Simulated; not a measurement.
# Zr2, HSE06: a self-consistent calculation at fixed positions

Program: an electronic-structure code (development build), plane waves with its own PAW datasets. The cell is a crystal's, with a point defect. It was generated, and needn't be a real material.

## Input

Lengths are in Å, energies in eV and positions fractional. Keys for the starting density, mixing and convergence are left out.

```yaml
crystal:
  lattice:
    - [0.016423, 3.295509, -0.010225]
    - [3.18617, 0.016423, 0.019873]
    - [1.568586, 1.672795, -5.325344]
  atoms:
    - { symbol: Zr, position: [0.258525, 0.424983, 0.315714] }
    - { symbol: Zr, position: [0.63242, 0.635365, 0.68365] }
kpoints:
  mp_grid: { grid: [4, 4, 2], shift: [0, 0, 0] }
magnetization:
  spin_polarized: false
scf:
  occupations: { method: fermi_dirac }
hamiltonian:
  pseudopotentials: { kind: paw }
  xc: hse06
basis:
  ecutwfc: 420
```

## Result

The hybrid ran on the mesh above. Its free energy and density were then corrected to a 6×6×4 mesh, by adding the change that a PBE run showed between the two meshes.

- Free energy: -8371.0553 eV per cell, -4185.5277 eV per atom (its zero depends on the PAW datasets)
- Valence electrons: 24
- k-points at the start of the run: 20
- Spin: not polarised

Electrons near each atom are the smooth valence density's integral over a sphere (radii in Å: Zr 1.40). The spheres may overlap, only waves up to 11 Å⁻¹ are summed, and the values aren't ionic charges.

| Atom | Electrons |
|---|---|
| Zr 1 | 10.01 |
| Zr 2 | 10.01 |

Long-wave Fourier components of the smooth valence density, as its integral over the cell times exp(-iG·r), in electrons:

| h k l | d, Å | Re | Im |
|---|---|---|---|
| 0 0 1 | 5.330 | -7.66 | -0.02 |
| 1 0 1 | 3.154 | -7.93 | -2.85 |
| 1 0 0 | 3.143 | -4.35 | -1.55 |
| 0 1 0 | 3.063 | -9.17 | 1.76 |
| 0 1 1 | 3.042 | -2.72 | 0.52 |
| 0 0 2 | 2.665 | -6.53 | -0.03 |
| 1 0 2 | 2.424 | 7.84 | 2.83 |
| 1 0 -1 | 2.409 | 8.16 | 2.89 |
| 0 1 -1 | 2.387 | 7.45 | -1.45 |
| 0 1 2 | 2.357 | 8.07 | -1.51 |
| 1 1 1 | 2.302 | 8.04 | 1.26 |
| 1 -1 0 | 2.279 | 6.09 | 3.59 |
| 1 1 0 | 2.117 | -1.65 | -0.25 |
| 1 1 2 | 2.110 | -3.54 | -0.56 |

This state isn't known to be the ground state.
